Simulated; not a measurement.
# Y2Si2O8, PBE: a self-consistent calculation at fixed positions

Program: an electronic-structure code (development build), plane waves with its own PAW datasets. The cell is a known structure type with other elements put in, then strained and with its atoms displaced. It was generated, and needn't be a real material.

## Input

Lengths are in Å, energies in eV and positions fractional. Keys for the starting density, mixing and convergence are left out.

```yaml
crystal:
  lattice:
    - [-3.598629, 3.588412, 3.161655]
    - [3.48138, -3.591479, 3.033445]
    - [3.462822, 3.455672, -3.165099]
  atoms:
    - { symbol: "Y", position: [0.880959, 0.144018, 0.764608] }
    - { symbol: "Y", position: [0.122322, 0.896234, 0.24159] }
    - { symbol: Si, position: [0.401694, 0.641631, 0.75632] }
    - { symbol: Si, position: [0.620663, 0.37453, 0.239296] }
    - { symbol: O, position: [0.298693, 0.211667, 0.068836] }
    - { symbol: O, position: [0.225026, 0.638468, 0.936837] }
    - { symbol: O, position: [0.623834, 0.181785, 0.413137] }
    - { symbol: O, position: [0.169202, 0.226484, 0.528531] }
    - { symbol: O, position: [0.738796, 0.79504, 0.939831] }
    - { symbol: O, position: [0.820821, 0.745219, 0.450804] }
    - { symbol: O, position: [0.382086, 0.801479, 0.573418] }
    - { symbol: O, position: [0.802223, 0.377136, 0.049562] }
kpoints:
  mp_grid: { grid: [4, 4, 4], shift: [0.5, 0.5, 0.0] }
magnetization:
  spin_polarized: false
scf:
  occupations: { method: fermi_dirac, width: 0.062 }
  lower_state_search: "off"
hamiltonian:
  pseudopotentials: { kind: paw }
  xc: pbe
total_charge: 2
basis:
  ecutwfc: 420
```

## Result

- Free energy: -13530.3904 eV per cell, -1127.5325 eV per atom (its zero depends on the PAW datasets)
- Energy extrapolated to zero smearing: -13530.2983 eV per cell
- Valence electrons: 76
- k-points at the start of the run: 32
- Spin: not polarised

Electrons near each atom are the smooth valence density's integral over a sphere (radii in Å: Y 1.40, Si 1.40, O 0.95). The spheres may overlap, only waves up to 11 Å⁻¹ are summed, and the values aren't ionic charges.

| Atom | Electrons |
|---|---|
| Y 1 | 8.89 |
| Y 2 | 9.10 |
| Si 3 | 6.18 |
| Si 4 | 6.56 |
| O 5 | 5.79 |
| O 6 | 5.61 |
| O 7 | 5.59 |
| O 8 | 5.58 |
| O 9 | 5.74 |
| O 10 | 5.59 |
| O 11 | 5.65 |
| O 12 | 5.62 |

Long-wave Fourier components of the smooth valence density, as its integral over the cell times exp(-iG·r), in electrons:

| h k l | d, Å | Re | Im |
|---|---|---|---|
| 1 -1 0 | 5.040 | 1.11 | -0.45 |
| 0 0 1 | 4.848 | 1.56 | -0.97 |
| 1 0 -1 | 4.709 | 5.78 | 0.34 |
| 0 1 -1 | 4.654 | -6.15 | 1.20 |
| 1 0 0 | 4.645 | 5.52 | 0.39 |
| 0 1 0 | 4.535 | 7.96 | -0.62 |
| 1 -1 1 | 3.520 | -21.8 | -2.32 |
| 1 -1 -1 | 3.468 | 20.0 | 1.23 |
| 1 1 -1 | 3.096 | -1.16 | 0.06 |
| 2 -1 -1 | 2.854 | -4.89 | 1.95 |
| 2 -1 0 | 2.853 | 6.26 | -0.85 |
| 1 -2 1 | 2.818 | 4.42 | -1.79 |
| 0 1 -2 | 2.786 | -0.20 | 0.87 |
| 1 0 -2 | 2.785 | 4.80 | -0.79 |

This state isn't known to be the ground state.
